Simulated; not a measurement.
# S2NaCr, r2SCAN with spin-orbit coupling: a self-consistent calculation at fixed positions

Program: an electronic-structure code (development build), plane waves with its own PAW datasets. The cell is a known structure type with other elements put in, then strained and with its atoms displaced. It was generated, and needn't be a real material.

## Input

Lengths are in Å, energies in eV and positions fractional. Keys for the starting density, mixing and convergence are left out.

```yaml
crystal:
  lattice:
    - [3.240562, -0.137589, 0.035094]
    - [-1.739436, 2.928331, -0.02126]
    - [0.147853, -1.914712, 6.365643]
  atoms:
    - { symbol: S, position: [0.268115, 0.539659, 0.795392] }
    - { symbol: S, position: [0.695518, 0.480744, 0.194414] }
    - { symbol: Na, position: [0.506743, 0.048543, 0.494846] }
    - { symbol: Cr, position: [0.99616, 0.066993, 0.017166], spin: 3, spin_axis: [0.99904, -0.04242, 0.01082] }
kpoints:
  mp_grid: { grid: [7, 7, 3], shift: [0.5, 0.5, 0.0] }
magnetization:
  noncollinear: true
  spin_orbit: true
scf:
  occupations: { method: fermi_dirac }
hamiltonian:
  pseudopotentials: { kind: paw_fr }
  xc: r2scan
basis:
  ecutwfc: 500
```

## Result

- Free energy: -6684.9536 eV per cell, -1671.2384 eV per atom (its zero depends on the PAW datasets)
- Energy extrapolated to zero smearing: -6684.9526 eV per cell
- Valence electrons: 35
- k-points at the start of the run: 147
- Spin: spinor wavefunctions
- Total spin moment of the cell: about (3.0, -0.1, 0.0) μB

Electrons near each atom are the smooth valence density's integral over a sphere (radii in Å: S 1.32, Na 1.40, Cr 1.40). The spheres may overlap, only waves up to 11 Å⁻¹ are summed, and the values aren't ionic charges. The spin moments are the program's own, under a smooth weight round each atom that overlaps its neighbours', so an atom can show some of a neighbour's spin and they needn't add up to the total.

| Atom | Electrons | Spin moment (x, y, z), μB |
|---|---|---|
| S 1 | 5.63 | 0.12, -0.01, 0.00 |
| S 2 | 5.86 | 0.19, -0.01, 0.00 |
| Na 3 | 8.48 | 0.01, 0.00, 0.00 |
| Cr 4 | 14.13 | 2.52, -0.11, 0.03 |

Long-wave Fourier components of the smooth valence density, as the integral over the cell of the density times exp(-iG·r), in electrons:

| h k l | d, Å | Re | Im |
|---|---|---|---|
| 0 0 1 | 6.362 | 7.48 | -1.48 |
| 0 0 2 | 3.181 | 11.5 | -1.96 |
| 1 -1 0 | 2.877 | 2.17 | 2.26 |
| 0 1 -1 | 2.821 | 1.82 | -0.58 |
| 1 -1 1 | 2.807 | 10.3 | 3.92 |
| 0 1 0 | 2.732 | 9.66 | -5.28 |
| 1 0 0 | 2.695 | 1.36 | 0.38 |
| 1 0 -1 | 2.600 | 10.6 | 0.31 |
| 1 -1 -1 | 2.468 | 16.2 | 6.19 |
| 0 1 -2 | 2.449 | 16.7 | -4.24 |
| 1 0 1 | 2.378 | 16.5 | -0.32 |
| 1 -1 2 | 2.341 | 0.10 | -0.57 |
| 0 1 1 | 2.283 | -0.44 | -2.24 |
| 1 0 -2 | 2.195 | 0.48 | 2.29 |

This state isn't known to be the ground state.
